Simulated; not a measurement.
# Ni2YSi2, a composed functional +U: a self-consistent calculation at fixed positions

Program: an electronic-structure code (development build), plane waves with its own PAW datasets. The cell is a known structure type with other elements put in, at an estimated volume. It was generated, and needn't be a real material.

## Input

Lengths are in Å, energies in eV and positions fractional. Keys for the starting density, mixing and convergence are left out.

```yaml
crystal:
  lattice:
    - [0.0, 4.039972, 0.0]
    - [4.039972, 0.0, 0.0]
    - [2.019986, 2.019986, -4.753671]
  atoms:
    - { symbol: Ni, position: [0.75, 0.25, 0.5] }
    - { symbol: Ni, position: [0.25, 0.75, 0.5] }
    - { symbol: "Y", position: [0.0, 0.0, 0.0] }
    - { symbol: Si, position: [0.375, 0.375, 0.25] }
    - { symbol: Si, position: [0.625, 0.625, 0.75] }
kpoints:
  mp_grid: { grid: [5, 5, 4], shift: [0.5, 0.5, 0.5] }
magnetization:
  spin_polarized: false
scf:
  occupations: { method: gaussian, width: 0.1287 }
  lower_state_search: "off"
hamiltonian:
  pseudopotentials: { kind: paw }
  xc:
    exchange: { pbe: { weight: 1.0, kappa: 1.255, mu: 0.1527 } }
    correlation: pbe
  hubbard:
    projectors: all-electron-ortho-atomic
    sites: [{ species: "Y", l: d, u_eff: 2.78 }]
basis:
  ecutwfc: 420
```

## Result

- Free energy: -16691.3995 eV per cell, -3338.2799 eV per atom (its zero depends on the PAW datasets)
- Energy extrapolated to zero smearing: -16691.3864 eV per cell
- Valence electrons: 55
- k-points at the start of the run: 30
- Spin: not polarised

Electrons near each atom are the smooth valence density's integral over a sphere (radii in Å: Ni 1.38, Y 1.40, Si 1.40). The spheres may overlap, only waves up to 11 Å⁻¹ are summed, and the values aren't ionic charges.

| Atom | Electrons |
|---|---|
| Ni 1 | 17.87 |
| Ni 2 | 17.87 |
| Y 3 | 8.78 |
| Si 4 | 3.65 |
| Si 5 | 3.65 |

Eigenvalues of the Hubbard occupation matrices (for one spin):

- Y 3 4d: 0.14 0.20 0.21 0.25 0.25

Long-wave Fourier components of the smooth valence density, as its integral over the cell times exp(-iG·r), in electrons:

| h k l | d, Å | Re | Im |
|---|---|---|---|
| 0 0 1 | 4.754 | -24.2 | 0.00 |
| 0 1 0 | 3.718 | 3.96 | 0.00 |
| 0 1 1 | 3.718 | 3.96 | 0.00 |
| 1 0 0 | 3.718 | 3.96 | 0.00 |
| 1 0 1 | 3.718 | 3.96 | 0.00 |
| 1 1 1 | 2.857 | -19.9 | 0.00 |
| 1 -1 0 | 2.857 | -19.9 | 0.00 |
| 0 1 2 | 2.494 | 4.81 | 0.00 |
| 0 1 -1 | 2.494 | 4.82 | 0.00 |
| 1 0 2 | 2.494 | 4.81 | 0.00 |
| 1 0 -1 | 2.494 | 4.82 | 0.00 |
| 1 1 0 | 2.449 | 28.2 | 0.00 |
| 1 1 2 | 2.449 | 28.2 | 0.00 |
| 1 -1 1 | 2.449 | 28.2 | 0.00 |

This state isn't known to be the ground state.
